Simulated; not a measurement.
# NbGa5Ir, PBE: a self-consistent calculation at fixed positions

Program: an electronic-structure code (development build), plane waves with its own PAW datasets. The cell is a known structure type with other elements put in, then strained and with its atoms displaced. It was generated, and needn't be a real material.

## Input

Lengths are in Å, energies in eV and positions fractional. Keys for the starting density, mixing and convergence are left out.

```yaml
crystal:
  lattice:
    - [4.171584, -0.040811, 0.004944]
    - [-0.040811, 4.138755, -0.022268]
    - [0.007725, -0.034792, 6.460664]
  atoms:
    - { symbol: Nb, position: [0.988001, 0.992148, 0.005411] }
    - { symbol: Ga, position: [0.990562, 0.480741, 0.294182] }
    - { symbol: Ga, position: [0.510583, 0.014821, 0.338525] }
    - { symbol: Ga, position: [0.006185, 0.509221, 0.691179] }
    - { symbol: Ga, position: [0.483885, 0.98404, 0.678352] }
    - { symbol: Ga, position: [0.493789, 0.461733, 0.001545] }
    - { symbol: Ir, position: [0.984915, 0.980499, 0.512865] }
kpoints:
  mp_grid: { grid: [4, 4, 3], shift: [0.0, 0.5, 0.5] }
magnetization:
  spin_polarized: false
scf:
  occupations: { method: fermi_dirac }
  lower_state_search: "off"
hamiltonian:
  pseudopotentials: { kind: paw }
  xc: pbe
basis:
  ecutwfc: 420
```

## Result

- Free energy: -35402.4403 eV per cell, -5057.4915 eV per atom (its zero depends on the PAW datasets)
- Energy extrapolated to zero smearing: -35402.3819 eV per cell
- Valence electrons: 95
- k-points at the start of the run: 24
- Spin: not polarised

Electrons near each atom are the smooth valence density's integral over a sphere (radii in Å: Nb 1.40, Ga 1.40, Ir 1.40). The spheres may overlap, only waves up to 11 Å⁻¹ are summed, and the values aren't ionic charges.

| Atom | Electrons |
|---|---|
| Nb 1 | 11.23 |
| Ga 2 | 12.40 |
| Ga 3 | 12.65 |
| Ga 4 | 12.55 |
| Ga 5 | 12.73 |
| Ga 6 | 12.08 |
| Ir 7 | 16.74 |

Long-wave Fourier components of the smooth valence density, as its integral over the cell times exp(-iG·r), in electrons:

| h k l | d, Å | Re | Im |
|---|---|---|---|
| 0 0 1 | 6.460 | -10.9 | 0.98 |
| 1 0 0 | 4.171 | 11.3 | 1.35 |
| 0 1 0 | 4.138 | 11.5 | -1.08 |
| 1 0 1 | 3.508 | -7.84 | -0.81 |
| 0 1 -1 | 3.502 | -12.8 | -4.69 |
| 1 0 -1 | 3.501 | -12.4 | -0.81 |
| 0 1 1 | 3.468 | -19.6 | -1.71 |
| 0 0 2 | 3.230 | 2.34 | -2.75 |
| 1 -1 0 | 2.967 | -10.7 | -1.75 |
| 1 1 0 | 2.909 | -10.8 | 4.26 |
| 1 -1 1 | 2.706 | 19.6 | -1.02 |
| 1 -1 -1 | 2.687 | 18.5 | -1.49 |
| 1 1 -1 | 2.659 | 18.4 | 1.10 |
| 1 1 1 | 2.647 | 19.0 | 1.50 |

This state isn't known to be the ground state.
